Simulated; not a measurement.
# Cd2, r2SCAN: a self-consistent calculation at fixed positions

Program: an electronic-structure code (development build), plane waves with its own PAW datasets. The system is an isolated atom, molecule or cluster in a periodic box.

## Input

Lengths are in Å, energies in eV and positions fractional. Keys for the starting density, mixing and convergence are left out.

```yaml
crystal:
  lattice:
    - [11.050588, 0.0, 0.0]
    - [0.0, 12.104303, 0.0]
    - [0.0, 0.0, 13.256297]
  atoms:
    - { symbol: Cd, position: [0.108109, 0.212791, 0.508086] }
    - { symbol: Cd, position: [0.054573, 0.255182, 0.303861] }
kpoints:
  mp_grid: { grid: [1, 1, 1], shift: [0.0, 0.0, 0.0] }
magnetization:
  spin_polarized: false
scf:
  occupations: { method: fermi_dirac, width: 0.0293 }
  lower_state_search: "off"
hamiltonian:
  pseudopotentials: { kind: paw }
  xc: r2scan
basis:
  ecutwfc: 500
```

## Result

- Free energy: -16534.1729 eV per cell, -8267.0865 eV per atom (its zero depends on the PAW datasets)
- Energy extrapolated to zero smearing: -16534.1729 eV per cell
- Valence electrons: 40
- k-points at the start of the run: 1
- Spin: not polarised

Electrons near each atom are the smooth valence density's integral over a sphere (radii in Å: Cd 1.40). The spheres may overlap, only waves up to 11 Å⁻¹ are summed, and the values aren't ionic charges.

| Atom | Electrons |
|---|---|
| Cd 1 | 18.65 |
| Cd 2 | 18.65 |

Long-wave Fourier components of the smooth valence density, as its integral over the cell times exp(-iG·r), in electrons:

| h k l | d, Å | Re | Im |
|---|---|---|---|
| 0 0 1 | 13.256 | -25.9 | -17.4 |
| 0 1 0 | 12.104 | 3.87 | -38.3 |
| 1 0 0 | 11.051 | 33.2 | -18.6 |
| 0 1 1 | 8.939 | -21.1 | 25.5 |
| 0 1 -1 | 8.939 | 12.7 | 23.9 |
| 1 0 1 | 8.488 | -25.9 | -2.07 |
| 1 0 -1 | 8.488 | -15.2 | 29.9 |
| 1 1 0 | 8.161 | -15.0 | -34.4 |
| 1 -1 0 | 8.161 | 20.6 | 29.4 |
| 1 1 1 | 6.950 | -5.13 | 28.1 |
| 1 1 -1 | 6.950 | 25.4 | 16.3 |
| 1 -1 1 | 6.950 | -0.45 | -21.5 |
| 1 -1 -1 | 6.950 | -32.3 | -12.5 |
| 0 0 2 | 6.628 | 3.87 | 9.45 |

This state isn't known to be the ground state.
